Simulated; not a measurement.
# Ir8Y4, PBE: a self-consistent calculation at fixed positions

Program: an electronic-structure code (development build), plane waves with its own PAW datasets. The cell is a crystal's, with a point defect. It was generated, and needn't be a real material.

## Input

Lengths are in Å, energies in eV and positions fractional. Keys for the starting density, mixing and convergence are left out.

```yaml
crystal:
  lattice:
    - [5.657623, 0.101644, 0.154261]
    - [-2.740785, 4.811544, 0.06795]
    - [0.255322, 0.277273, 8.804801]
  atoms:
    - { symbol: Ir, position: [0.302488, 0.651128, 0.059162] }
    - { symbol: "Y", position: [0.670341, 0.347979, 0.556641] }
    - { symbol: "Y", position: [0.332976, 0.662941, 0.445385] }
    - { symbol: "Y", position: [0.674234, 0.363965, 0.945837] }
    - { symbol: Ir, position: [0.842411, 0.668666, 0.239497] }
    - { symbol: Ir, position: [0.174834, 0.825794, 0.75398] }
    - { symbol: Ir, position: [0.361102, 0.182649, 0.249201] }
    - { symbol: Ir, position: [0.183611, 0.377514, 0.767669] }
    - { symbol: Ir, position: [0.844818, 0.177342, 0.256634] }
    - { symbol: "Y", position: [0.667052, 0.821295, 0.754734] }
    - { symbol: Ir, position: [0.003678, 0.984469, 0.998997] }
    - { symbol: Ir, position: [0.004468, 0.002625, 0.49929] }
kpoints:
  mp_grid: { grid: [4, 4, 2], shift: [0.0, 0.0, 0.5] }
magnetization:
  spin_polarized: false
scf:
  occupations: { method: fermi_dirac }
  lower_state_search: "off"
hamiltonian:
  pseudopotentials: { kind: paw }
  xc: pbe
basis:
  ecutwfc: 420
```

## Result

- Free energy: -110879.7465 eV per cell, -9239.9789 eV per atom (its zero depends on the PAW datasets)
- Energy extrapolated to zero smearing: -110879.5150 eV per cell
- Valence electrons: 180
- k-points at the start of the run: 16
- Spin: not polarised

Electrons near each atom are the smooth valence density's integral over a sphere (radii in Å: Ir 1.40, Y 1.40). The spheres may overlap, only waves up to 11 Å⁻¹ are summed, and the values aren't ionic charges.

| Atom | Electrons |
|---|---|
| Ir 1 | 15.51 |
| Y 2 | 8.87 |
| Y 3 | 8.82 |
| Y 4 | 8.87 |
| Ir 5 | 15.85 |
| Ir 6 | 15.99 |
| Ir 7 | 15.76 |
| Ir 8 | 15.97 |
| Ir 9 | 15.80 |
| Y 10 | 9.33 |
| Ir 11 | 15.89 |
| Ir 12 | 15.86 |

Long-wave Fourier components of the smooth valence density, as its integral over the cell times exp(-iG·r), in electrons:

| h k l | d, Å | Re | Im |
|---|---|---|---|
| 0 0 1 | 8.783 | 8.50 | -8.36 |
| 1 0 0 | 4.955 | 25.9 | -12.2 |
| 0 1 0 | 4.853 | 10.3 | 3.68 |
| 1 -1 0 | 4.812 | 15.9 | -2.39 |
| 1 0 1 | 4.468 | 18.2 | -4.62 |
| 0 0 2 | 4.391 | -19.5 | -0.85 |
| 0 1 1 | 4.360 | -17.3 | 2.72 |
| 1 -1 1 | 4.251 | -11.2 | 0.08 |
| 1 -1 -1 | 4.191 | 6.69 | 4.20 |
| 1 0 -1 | 4.177 | -17.1 | -8.34 |
| 0 1 -1 | 4.144 | 5.88 | 10.2 |
| 1 0 2 | 3.422 | 0.50 | 2.39 |
| 0 1 2 | 3.358 | 10.8 | 9.04 |
| 1 -1 2 | 3.272 | 4.83 | 7.33 |

This state isn't known to be the ground state.
